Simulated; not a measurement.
# PbAu2, PBE0: a self-consistent calculation at fixed positions

Program: an electronic-structure code (development build), plane waves with its own PAW datasets. The cell is a known structure type with other elements put in, at an estimated volume. It was generated, and needn't be a real material.

## Input

Lengths are in Å, energies in eV and positions fractional. Keys for the starting density, mixing and convergence are left out.

```yaml
crystal:
  lattice:
    - [0.0, 3.477682, 3.477682]
    - [3.477682, 0.0, 3.477682]
    - [3.477682, 3.477682, 0.0]
  atoms:
    - { symbol: Pb, position: [0.0, 0.0, 0.0] }
    - { symbol: Au, position: [0.25, 0.25, 0.25] }
    - { symbol: Au, position: [0.75, 0.75, 0.75] }
kpoints:
  mp_grid: { grid: [3, 3, 3], shift: [0, 0, 0] }
magnetization:
  spin_polarized: false
scf:
  occupations: { method: methfessel_paxton, width: 0.0234 }
hamiltonian:
  pseudopotentials: { kind: paw }
  xc: pbe0
basis:
  ecutwfc: 420
```

## Result

The hybrid ran on the mesh above. Its free energy and density were then corrected to a 5×5×5 mesh, by adding the change that a PBE run showed between the two meshes.

- Free energy: -38204.7983 eV per cell, -12734.9328 eV per atom (its zero depends on the PAW datasets)
- Valence electrons: 52
- k-points at the start of the run: 4
- Spin: not polarised

Electrons near each atom are the smooth valence density's integral over a sphere (radii in Å: Pb 1.40, Au 1.40). The spheres may overlap, only waves up to 11 Å⁻¹ are summed, and the values aren't ionic charges.

| Atom | Electrons |
|---|---|
| Pb 1 | 11.93 |
| Au 2 | 17.72 |
| Au 3 | 17.72 |

Long-wave Fourier components of the smooth valence density, as its integral over the cell times exp(-iG·r), in electrons:

| h k l | d, Å | Re | Im |
|---|---|---|---|
| 0 1 0 | 4.016 | 9.46 | 0.00 |
| 1 0 0 | 4.016 | 9.46 | 0.00 |
| 1 1 1 | 4.016 | 9.46 | 0.00 |
| 0 0 1 | 4.016 | 9.46 | 0.00 |
| 0 1 1 | 3.478 | -17.8 | 0.00 |
| 1 0 1 | 3.478 | -17.8 | 0.00 |
| 1 1 0 | 3.478 | -17.8 | 0.00 |
| 1 -1 0 | 2.459 | 25.0 | 0.00 |
| 0 1 -1 | 2.459 | 25.0 | 0.00 |
| 1 0 -1 | 2.459 | 25.0 | 0.00 |
| 1 1 2 | 2.459 | 25.0 | 0.00 |
| 1 2 1 | 2.459 | 25.0 | 0.00 |
| 2 1 1 | 2.459 | 25.0 | 0.00 |
| 0 1 2 | 2.097 | 4.63 | 0.00 |

This state isn't known to be the ground state.
